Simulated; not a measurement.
# S4Br4Hg6, PBE: a self-consistent calculation at fixed positions

Program: an electronic-structure code (development build), plane waves with its own PAW datasets. The cell is a known structure type with other elements put in, then strained and with its atoms displaced. It was generated, and needn't be a real material.

## Input

Lengths are in Å, energies in eV and positions fractional. Keys for the starting density, mixing and convergence are left out.

```yaml
crystal:
  lattice:
    - [-4.671532, 4.477946, 4.505369]
    - [4.585804, -4.466261, 4.407955]
    - [4.589667, 4.384396, -4.493683]
  atoms:
    - { symbol: S, position: [0.553038, 0.542138, 0.540957] }
    - { symbol: S, position: [0.48512, 0.014999, 0.977142] }
    - { symbol: S, position: [0.965793, 0.519641, 0.018975] }
    - { symbol: S, position: [0.017945, 0.979982, 0.519634] }
    - { symbol: Br, position: [0.992817, 0.02975, 0.011734] }
    - { symbol: Br, position: [0.486548, 0.015298, 0.49451] }
    - { symbol: Br, position: [0.45632, 0.514231, 0.001338] }
    - { symbol: Br, position: [0.995371, 0.470666, 0.499821] }
    - { symbol: Hg, position: [0.218808, 0.565165, 0.267499] }
    - { symbol: Hg, position: [0.774852, 0.935851, 0.203306] }
    - { symbol: Hg, position: [0.284557, 0.26155, 0.543675] }
    - { symbol: Hg, position: [0.193418, 0.724717, 0.937616] }
    - { symbol: Hg, position: [0.522222, 0.289135, 0.227512] }
    - { symbol: Hg, position: [0.9509, 0.146771, 0.735219] }
kpoints:
  mp_grid: { grid: [3, 3, 3], shift: [0.5, 0.5, 0.5] }
magnetization:
  spin_polarized: false
scf:
  occupations: { method: fermi_dirac, width: 0.1479 }
  lower_state_search: "off"
hamiltonian:
  pseudopotentials: { kind: paw }
  xc: pbe
basis:
  ecutwfc: 420
```

## Result

- Free energy: -97622.3123 eV per cell, -6973.0223 eV per atom (its zero depends on the PAW datasets)
- Energy extrapolated to zero smearing: -97622.3105 eV per cell
- Valence electrons: 172
- k-points at the start of the run: 14
- Spin: not polarised

Electrons near each atom are the smooth valence density's integral over a sphere (radii in Å: S 1.32, Br 1.40, Hg 1.40). The spheres may overlap, only waves up to 11 Å⁻¹ are summed, and the values aren't ionic charges.

| Atom | Electrons |
|---|---|
| S 1 | 5.21 |
| S 2 | 5.39 |
| S 3 | 5.73 |
| S 4 | 5.70 |
| Br 5 | 6.15 |
| Br 6 | 6.07 |
| Br 7 | 6.10 |
| Br 8 | 6.08 |
| Hg 9 | 18.84 |
| Hg 10 | 18.59 |
| Hg 11 | 18.64 |
| Hg 12 | 18.66 |
| Hg 13 | 18.69 |
| Hg 14 | 18.75 |

Long-wave Fourier components of the smooth valence density, as the integral over the cell of the density times exp(-iG·r), in electrons:

| h k l | d, Å | Re | Im |
|---|---|---|---|
| 1 0 -1 | 6.453 | -1.89 | -20.7 |
| 1 -1 0 | 6.432 | 6.90 | 21.8 |
| 0 1 0 | 6.332 | 2.42 | -17.6 |
| 0 0 1 | 6.316 | 3.36 | -21.5 |
| 1 0 0 | 6.291 | 8.13 | -25.8 |
| 0 1 -1 | 6.276 | -5.25 | 18.4 |
| 1 -1 -1 | 4.587 | -21.4 | -3.90 |
| 1 1 -1 | 4.456 | -21.4 | 1.92 |
| 1 -1 1 | 4.431 | -26.4 | 4.15 |
| 2 -1 -1 | 3.753 | -23.3 | 26.8 |
| 1 0 -2 | 3.704 | -18.0 | -30.2 |
| 1 -2 0 | 3.702 | 29.6 | 42.6 |
| 2 0 -1 | 3.689 | 11.4 | -24.9 |
| 2 -1 0 | 3.678 | -11.6 | 46.8 |

This state isn't known to be the ground state.
